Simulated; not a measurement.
# Au2Na4, a composed functional: a self-consistent calculation at fixed positions

Program: an electronic-structure code (development build), plane waves with its own PAW datasets. The cell is strained, with displaced atoms. It was generated, and needn't be a real material.

## Input

Lengths are in Å, energies in eV and positions fractional. Keys for the starting density, mixing and convergence are left out.

```yaml
crystal:
  lattice:
    - [-0.064318, -0.043092, 5.874445]
    - [3.623059, -3.589477, 2.922967]
    - [3.749737, 3.651837, -3.009357]
  atoms:
    - { symbol: Au, position: [0.243521, 0.028013, 0.078904] }
    - { symbol: Au, position: [0.715728, 0.992618, 0.026568] }
    - { symbol: Na, position: [0.679802, 0.507975, 0.818181] }
    - { symbol: Na, position: [0.091004, 0.206173, 0.486601] }
    - { symbol: Na, position: [0.330292, 0.480843, 0.196827] }
    - { symbol: Na, position: [0.867524, 0.769844, 0.395436] }
kpoints:
  mp_grid: { grid: [4, 4, 4], shift: [0.0, 0.0, 0.0] }
magnetization:
  spin_polarized: false
scf:
  occupations: { method: fermi_dirac }
  lower_state_search: "off"
hamiltonian:
  pseudopotentials: { kind: paw }
  xc: { exchange: slater, correlation: lda }
basis:
  ecutwfc: 420
```

## Result

- Free energy: -31596.3888 eV per cell, -5266.0648 eV per atom (its zero depends on the PAW datasets)
- Energy extrapolated to zero smearing: -31596.3534 eV per cell
- Valence electrons: 74
- k-points at the start of the run: 36
- Spin: not polarised

Electrons near each atom are the smooth valence density's integral over a sphere (radii in Å: Au 1.40, Na 1.40). The spheres may overlap, only waves up to 11 Å⁻¹ are summed, and the values aren't ionic charges.

| Atom | Electrons |
|---|---|
| Au 1 | 17.75 |
| Au 2 | 17.80 |
| Na 3 | 8.30 |
| Na 4 | 8.32 |
| Na 5 | 8.34 |
| Na 6 | 8.53 |

Long-wave Fourier components of the smooth valence density, as its integral over the cell times exp(-iG·r), in electrons:

| h k l | d, Å | Re | Im |
|---|---|---|---|
| 0 0 1 | 5.193 | 21.9 | -16.1 |
| 0 1 0 | 5.106 | 19.3 | -2.38 |
| 1 0 -1 | 4.644 | -1.35 | 4.56 |
| 1 1 -1 | 4.584 | -8.71 | -1.49 |
| 1 1 0 | 4.544 | -7.51 | -1.86 |
| 1 0 0 | 4.517 | 1.94 | 1.38 |
| 0 1 1 | 3.685 | 18.9 | -9.57 |
| 0 1 -1 | 3.598 | 15.4 | 8.73 |
| 2 1 -1 | 2.936 | 3.15 | -11.5 |
| 1 0 -2 | 2.913 | 26.8 | -2.81 |
| 1 1 -2 | 2.876 | -8.98 | 0.24 |
| 1 -1 -1 | 2.865 | -11.2 | 4.61 |
| 1 1 1 | 2.846 | 13.1 | 6.57 |
| 1 2 0 | 2.833 | -22.5 | -3.56 |

This state isn't known to be the ground state.
